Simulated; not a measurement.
# LuNaSe2, r2SCAN: a self-consistent calculation at fixed positions

Program: an electronic-structure code (development build), plane waves with its own PAW datasets. The cell is a known structure type with other elements put in, then strained and with its atoms displaced. It was generated, and needn't be a real material.

## Input

Lengths are in Å, energies in eV and positions fractional. Keys for the starting density, mixing and convergence are left out.

```yaml
crystal:
  lattice:
    - [4.026034, 0.020125, 0.021228]
    - [-1.995588, 3.486634, -0.011641]
    - [0.02448, -2.333145, 6.85652]
  atoms:
    - { symbol: Lu, position: [0.443022, 0.032985, 0.509091] }
    - { symbol: Na, position: [0.937794, 0.979152, 0.0581] }
    - { symbol: Se, position: [0.20888, 0.460725, 0.681916] }
    - { symbol: Se, position: [0.765759, 0.539585, 0.294381] }
kpoints:
  mp_grid: { grid: [5, 5, 3], shift: [0.5, 0.0, 0.5] }
magnetization:
  spin_polarized: false
scf:
  occupations: { method: fermi_dirac, width: 0.0356 }
  lower_state_search: "off"
hamiltonian:
  pseudopotentials: { kind: paw }
  xc: r2scan
basis:
  ecutwfc: 500
```

## Result

- Free energy: -27195.1768 eV per cell, -6798.7942 eV per atom (its zero depends on the PAW datasets)
- Energy extrapolated to zero smearing: -27195.1768 eV per cell
- Valence electrons: 66
- k-points at the start of the run: 38
- Spin: not polarised

Electrons near each atom are the smooth valence density's integral over a sphere (radii in Å: Lu 1.40, Na 1.40, Se 1.40). The spheres may overlap, only waves up to 11 Å⁻¹ are summed, and the values aren't ionic charges.

| Atom | Electrons |
|---|---|
| Lu 1 | 23.10 |
| Na 2 | 8.27 |
| Se 3 | 15.36 |
| Se 4 | 15.29 |

Long-wave Fourier components of the smooth valence density, as its integral over the cell times exp(-iG·r), in electrons:

| h k l | d, Å | Re | Im |
|---|---|---|---|
| 0 0 1 | 6.856 | -25.3 | -2.43 |
| 1 0 0 | 3.459 | -6.61 | -3.48 |
| 0 1 -1 | 3.447 | -9.63 | 5.91 |
| 0 0 2 | 3.428 | 5.61 | -9.49 |
| 1 -1 0 | 3.420 | -7.14 | -7.95 |
| 0 1 0 | 3.310 | 1.92 | -2.82 |
| 1 0 -1 | 3.308 | -1.42 | 12.0 |
| 1 -1 1 | 3.301 | 0.53 | 4.65 |
| 1 0 1 | 2.908 | 41.0 | 8.03 |
| 0 1 -2 | 2.892 | 40.0 | 0.51 |
| 1 -1 -1 | 2.866 | 38.2 | 13.6 |
| 1 -1 2 | 2.667 | 2.94 | -7.16 |
| 0 1 1 | 2.663 | 2.11 | 3.56 |
| 1 0 -2 | 2.656 | -1.36 | -2.30 |

This state isn't known to be the ground state.
